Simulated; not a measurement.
# Cs2Ho2Mn2Se6, r2SCAN: a self-consistent calculation at fixed positions

Program: an electronic-structure code (development build), plane waves with its own PAW datasets. The cell is a known structure type with other elements put in, at an estimated volume. It was generated, and needn't be a real material.

## Input

Lengths are in Å, energies in eV and positions fractional. Keys for the starting density, mixing and convergence are left out.

```yaml
crystal:
  lattice:
    - [4.176312, 0.0, 0.0]
    - [2.088156, -7.770375, 0.0]
    - [0.0, 0.0, -10.982354]
  atoms:
    - { symbol: Cs, position: [0.73992, 0.52016, 0.75] }
    - { symbol: Cs, position: [0.26008, 0.47984, 0.25] }
    - { symbol: Ho, position: [0.0, 0.0, 0.0] }
    - { symbol: Ho, position: [0.0, 0.0, 0.5] }
    - { symbol: Mn, position: [0.45994, 0.08012, 0.75] }
    - { symbol: Mn, position: [0.54006, 0.91988, 0.25] }
    - { symbol: Se, position: [0.38003, 0.23994, 0.94435] }
    - { symbol: Se, position: [0.61997, 0.76006, 0.44435] }
    - { symbol: Se, position: [0.61997, 0.76006, 0.05565] }
    - { symbol: Se, position: [0.38003, 0.23994, 0.55565] }
    - { symbol: Se, position: [0.0541, 0.8918, 0.75] }
    - { symbol: Se, position: [0.9459, 0.1082, 0.25] }
kpoints:
  mp_grid: { grid: [5, 3, 2], shift: [0.0, 0.5, 0.5] }
magnetization:
  spin_polarized: false
scf:
  occupations: { method: fermi_dirac }
  lower_state_search: standard
hamiltonian:
  pseudopotentials: { kind: paw }
  xc: r2scan
basis:
  ecutwfc: 500
```

## Result

- Free energy: -74717.9715 eV per cell, -6226.4976 eV per atom (its zero depends on the PAW datasets)
- Energy extrapolated to zero smearing: -74717.5400 eV per cell
- Valence electrons: 186
- k-points at the start of the run: 8
- Spin: not polarised

Electrons near each atom are the smooth valence density's integral over a sphere (radii in Å: Cs 1.40, Ho 1.40, Mn 1.40, Se 1.40). The spheres may overlap, only waves up to 11 Å⁻¹ are summed, and the values aren't ionic charges.

| Atom | Electrons |
|---|---|
| Cs 1 | 6.69 |
| Cs 2 | 6.69 |
| Ho 3 | 18.87 |
| Ho 4 | 18.87 |
| Mn 5 | 14.30 |
| Mn 6 | 14.30 |
| Se 7 | 15.10 |
| Se 8 | 15.10 |
| Se 9 | 15.10 |
| Se 10 | 15.10 |
| Se 11 | 15.11 |
| Se 12 | 15.11 |

Long-wave Fourier components of the smooth valence density, as its integral over the cell times exp(-iG·r), in electrons:

| h k l | d, Å | Re | Im |
|---|---|---|---|
| 0 1 0 | 7.770 | 75.6 | 0.00 |
| 0 1 1 | 6.343 | 13.1 | 0.00 |
| 0 1 -1 | 6.343 | -13.1 | 0.00 |
| 0 0 2 | 5.491 | 12.2 | 0.00 |
| 0 1 2 | 4.484 | 3.82 | 0.00 |
| 0 1 -2 | 4.484 | 3.82 | 0.00 |
| 1 0 0 | 4.033 | -5.26 | 0.00 |
| 1 1 0 | 4.033 | -5.26 | 0.00 |
| 0 2 0 | 3.885 | 7.92 | 0.00 |
| 1 0 1 | 3.786 | 17.1 | 0.00 |
| 1 0 -1 | 3.786 | -17.1 | 0.00 |
| 1 1 1 | 3.786 | -17.1 | 0.00 |
| 1 1 -1 | 3.786 | 17.1 | 0.00 |
| 0 2 1 | 3.663 | -0.39 | 0.00 |

This state isn't known to be the ground state.
